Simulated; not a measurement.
# F2S2Ho2, PBE: a self-consistent calculation at fixed positions

Program: an electronic-structure code (development build), plane waves with its own PAW datasets. The cell is strained, with displaced atoms. It was generated, and needn't be a real material.

## Input

Lengths are in Å, energies in eV and positions fractional. Keys for the starting density, mixing and convergence are left out.

```yaml
crystal:
  lattice:
    - [3.827179, -0.066343, -0.002833]
    - [-0.066343, 3.742686, -0.002625]
    - [-0.005132, -0.004755, 6.812654]
  atoms:
    - { symbol: F, position: [0.780692, 0.251436, 0.010097] }
    - { symbol: F, position: [0.255858, 0.741746, 0.995921] }
    - { symbol: S, position: [0.285828, 0.258756, 0.664911] }
    - { symbol: S, position: [0.725257, 0.731101, 0.368869] }
    - { symbol: Ho, position: [0.229302, 0.24924, 0.249635], spin: 4.0 }
    - { symbol: Ho, position: [0.785268, 0.738455, 0.780294], spin: -4.0 }
kpoints:
  mp_grid: { grid: [5, 5, 3], shift: [0.0, 0.5, 0.5] }
magnetization:
  spin_polarized: true
scf:
  occupations: { method: fermi_dirac }
hamiltonian:
  pseudopotentials: { kind: paw }
  xc: pbe
basis:
  ecutwfc: 420
```

## Result

- Free energy: -26070.6957 eV per cell, -4345.1159 eV per atom (its zero depends on the PAW datasets)
- Energy extrapolated to zero smearing: -26070.6657 eV per cell
- Valence electrons: 68
- k-points at the start of the run: 38
- Spin: collinear
- Total spin moment of the cell: about 0.0 μB

Electrons near each atom are the smooth valence density's integral over a sphere (radii in Å: F 0.96, S 1.32, Ho 1.40). The spheres may overlap, only waves up to 11 Å⁻¹ are summed, and the values aren't ionic charges. The spin moments are the program's own, from other spheres that don't overlap.

| Atom | Electrons | Spin moment, μB |
|---|---|---|
| F 1 | 6.73 | 0.00 |
| F 2 | 6.72 | 0.00 |
| S 3 | 5.45 | -0.02 |
| S 4 | 5.44 | 0.02 |
| Ho 5 | 18.75 | 3.77 |
| Ho 6 | 18.79 | -3.80 |

Long-wave Fourier components of the smooth valence density, as its integral over the cell times exp(-iG·r), in electrons:

| h k l | d, Å | Re | Im |
|---|---|---|---|
| 0 0 1 | 6.813 | 10.8 | 0.09 |
| 1 0 0 | 3.825 | 4.95 | -0.31 |
| 0 1 0 | 3.741 | -2.05 | -0.07 |
| 0 0 2 | 3.406 | -18.4 | 5.30 |
| 1 0 -1 | 3.338 | 24.7 | 1.05 |
| 1 0 1 | 3.333 | -20.3 | 2.87 |
| 0 1 -1 | 3.281 | 23.5 | 3.11 |
| 0 1 1 | 3.277 | -23.9 | 1.19 |
| 1 -1 0 | 2.723 | 18.6 | -0.95 |
| 1 1 0 | 2.629 | -18.0 | -0.76 |
| 1 0 -2 | 2.546 | 4.00 | 0.73 |
| 1 0 2 | 2.542 | -9.89 | 2.53 |
| 1 -1 -1 | 2.528 | -15.0 | 1.04 |
| 1 -1 1 | 2.528 | -4.63 | 0.59 |

This state isn't known to be the ground state. An open f shell has many self-consistent states, and a run often ends in a higher one.
